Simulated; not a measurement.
# Br2HoYbO4H8, PBE: a self-consistent calculation at fixed positions

Program: an electronic-structure code (development build), plane waves with its own PAW datasets. The cell is a crystal's, with a point defect. It was generated, and needn't be a real material.

## Input

Lengths are in Å, energies in eV and positions fractional. Keys for the starting density, mixing and convergence are left out.

```yaml
crystal:
  lattice:
    - [5.866864, 0.179163, 0.132176]
    - [3.125803, 6.001146, 0.104398]
    - [1.216268, 2.823952, 6.190268]
  atoms:
    - { symbol: Br, position: [0.255807, 0.118254, 0.233764] }
    - { symbol: Br, position: [0.73275, 0.877092, 0.774292] }
    - { symbol: Ho, position: [0.317596, 0.374796, 0.484354] }
    - { symbol: Yb, position: [0.684805, 0.637802, 0.501939] }
    - { symbol: O, position: [0.975899, 0.722725, 0.305162] }
    - { symbol: O, position: [0.025027, 0.262996, 0.713472] }
    - { symbol: O, position: [0.612071, 0.478979, 0.290602] }
    - { symbol: O, position: [0.391507, 0.501132, 0.726799] }
    - { symbol: H, position: [0.967125, 0.860503, 0.309627] }
    - { symbol: H, position: [0.032695, 0.126663, 0.683039] }
    - { symbol: H, position: [0.805285, 0.384373, 0.30268] }
    - { symbol: H, position: [0.18173, 0.62669, 0.692191] }
    - { symbol: H, position: [0.569369, 0.623022, 0.145936] }
    - { symbol: H, position: [0.419258, 0.374377, 0.857982] }
    - { symbol: H, position: [0.95465, 0.780483, 0.123862] }
    - { symbol: H, position: [0.042985, 0.225216, 0.863008] }
kpoints:
  mp_grid: { grid: [4, 4, 3], shift: [0.5, 0.0, 0.0] }
magnetization:
  spin_polarized: false
scf:
  occupations: { method: fermi_dirac }
  lower_state_search: "off"
hamiltonian:
  pseudopotentials: { kind: paw }
  xc: pbe
basis:
  ecutwfc: 420
```

## Result

- Free energy: -33078.4653 eV per cell, -2067.4041 eV per atom (its zero depends on the PAW datasets)
- Energy extrapolated to zero smearing: -33078.1094 eV per cell
- Valence electrons: 91
- k-points at the start of the run: 24
- Spin: not polarised

Electrons near each atom are the smooth valence density's integral over a sphere (radii in Å: Br 1.40, Ho 1.40, Yb 1.40, O 0.95, H 0.66). The spheres may overlap, only waves up to 11 Å⁻¹ are summed, and the values aren't ionic charges.

| Atom | Electrons |
|---|---|
| Br 1 | 6.09 |
| Br 2 | 6.07 |
| Ho 3 | 19.31 |
| Yb 4 | 22.35 |
| O 5 | 6.04 |
| O 6 | 6.04 |
| O 7 | 6.04 |
| O 8 | 6.02 |
| H 9 | 1.17 |
| H 10 | 0.92 |
| H 11 | 0.99 |
| H 12 | 0.77 |
| H 13 | 0.97 |
| H 14 | 1.26 |
| H 15 | 0.71 |
| H 16 | 1.05 |

Long-wave Fourier components of the smooth valence density, as its integral over the cell times exp(-iG·r), in electrons:

| h k l | d, Å | Re | Im |
|---|---|---|---|
| 0 0 1 | 6.145 | -42.8 | -1.21 |
| 0 1 0 | 5.366 | -31.5 | 2.75 |
| 0 1 1 | 5.275 | 31.9 | -2.18 |
| 1 0 0 | 5.120 | -11.6 | 2.81 |
| 1 1 0 | 5.005 | -15.4 | -1.88 |
| 1 1 1 | 4.858 | 11.6 | 2.29 |
| 1 0 -1 | 3.972 | 12.3 | -3.37 |
| 1 0 1 | 3.896 | 12.1 | -2.74 |
| 0 1 -1 | 3.401 | 20.7 | -4.27 |
| 1 2 1 | 3.364 | -24.2 | 1.05 |
| 0 1 2 | 3.331 | -18.4 | 1.57 |
| 1 1 -1 | 3.325 | 11.2 | 1.64 |
| 1 1 2 | 3.198 | -20.1 | -2.50 |
| 1 -1 -1 | 3.075 | -8.69 | 1.35 |

This state isn't known to be the ground state.
